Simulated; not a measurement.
# ThB6, PBE: a self-consistent calculation at fixed positions

Program: an electronic-structure code (development build), plane waves with its own PAW datasets. The cell is strained, with displaced atoms. It was generated, and needn't be a real material.

## Input

Lengths are in Å, energies in eV and positions fractional. Keys for the starting density, mixing and convergence are left out.

```yaml
crystal:
  lattice:
    - [4.163956, 0.084777, -0.077684]
    - [0.084777, 4.207659, 0.064766]
    - [-0.077684, 0.064766, 4.185793]
  atoms:
    - { symbol: Th, position: [0.501999, 0.475521, 0.501985] }
    - { symbol: B, position: [0.288955, 0.023717, 0.984462] }
    - { symbol: B, position: [0.997606, 0.299705, 0.998858] }
    - { symbol: B, position: [0.707022, 0.996643, 0.992319] }
    - { symbol: B, position: [0.997705, 0.706696, 0.011589] }
    - { symbol: B, position: [0.014273, 0.989619, 0.298478] }
    - { symbol: B, position: [0.011373, 0.984284, 0.708802] }
kpoints:
  mp_grid: { grid: [4, 4, 4], shift: [0.5, 0.0, 0.0] }
magnetization:
  spin_polarized: false
scf:
  occupations: { method: cold, width: 0.0186 }
  lower_state_search: "off"
hamiltonian:
  pseudopotentials: { kind: paw }
  xc: pbe
basis:
  ecutwfc: 420
```

## Result

- Free energy: -14171.8438 eV per cell, -2024.5491 eV per atom (its zero depends on the PAW datasets)
- Energy extrapolated to zero smearing: -14171.8437 eV per cell
- Valence electrons: 30
- k-points at the start of the run: 32
- Spin: not polarised

Electrons near each atom are the smooth valence density's integral over a sphere (radii in Å: Th 1.40, B 1.15). The spheres may overlap, only waves up to 11 Å⁻¹ are summed, and the values aren't ionic charges.

| Atom | Electrons |
|---|---|
| Th 1 | 8.50 |
| B 2 | 3.67 |
| B 3 | 3.55 |
| B 4 | 3.54 |
| B 5 | 3.62 |
| B 6 | 3.52 |
| B 7 | 3.65 |

Long-wave Fourier components of the smooth valence density, as its integral over the cell times exp(-iG·r), in electrons:

| h k l | d, Å | Re | Im |
|---|---|---|---|
| 0 1 0 | 4.204 | 0.65 | -0.91 |
| 0 0 1 | 4.182 | 0.65 | 0.28 |
| 1 0 0 | 4.159 | 0.73 | -0.21 |
| 1 1 0 | 3.020 | 4.88 | 0.63 |
| 0 1 1 | 3.013 | 5.09 | 0.59 |
| 1 0 -1 | 3.007 | 5.10 | 0.24 |
| 0 1 -1 | 2.918 | 4.56 | 0.12 |
| 1 -1 0 | 2.897 | 4.85 | -1.14 |
| 1 0 1 | 2.894 | 4.77 | -0.11 |
| 1 1 -1 | 2.454 | -4.24 | -0.32 |
| 1 1 1 | 2.443 | -4.02 | -0.27 |
| 1 -1 -1 | 2.438 | -3.70 | 0.35 |
| 1 -1 1 | 2.329 | -3.14 | 0.38 |
| 0 2 0 | 2.102 | 2.78 | 0.51 |

This state isn't known to be the ground state.
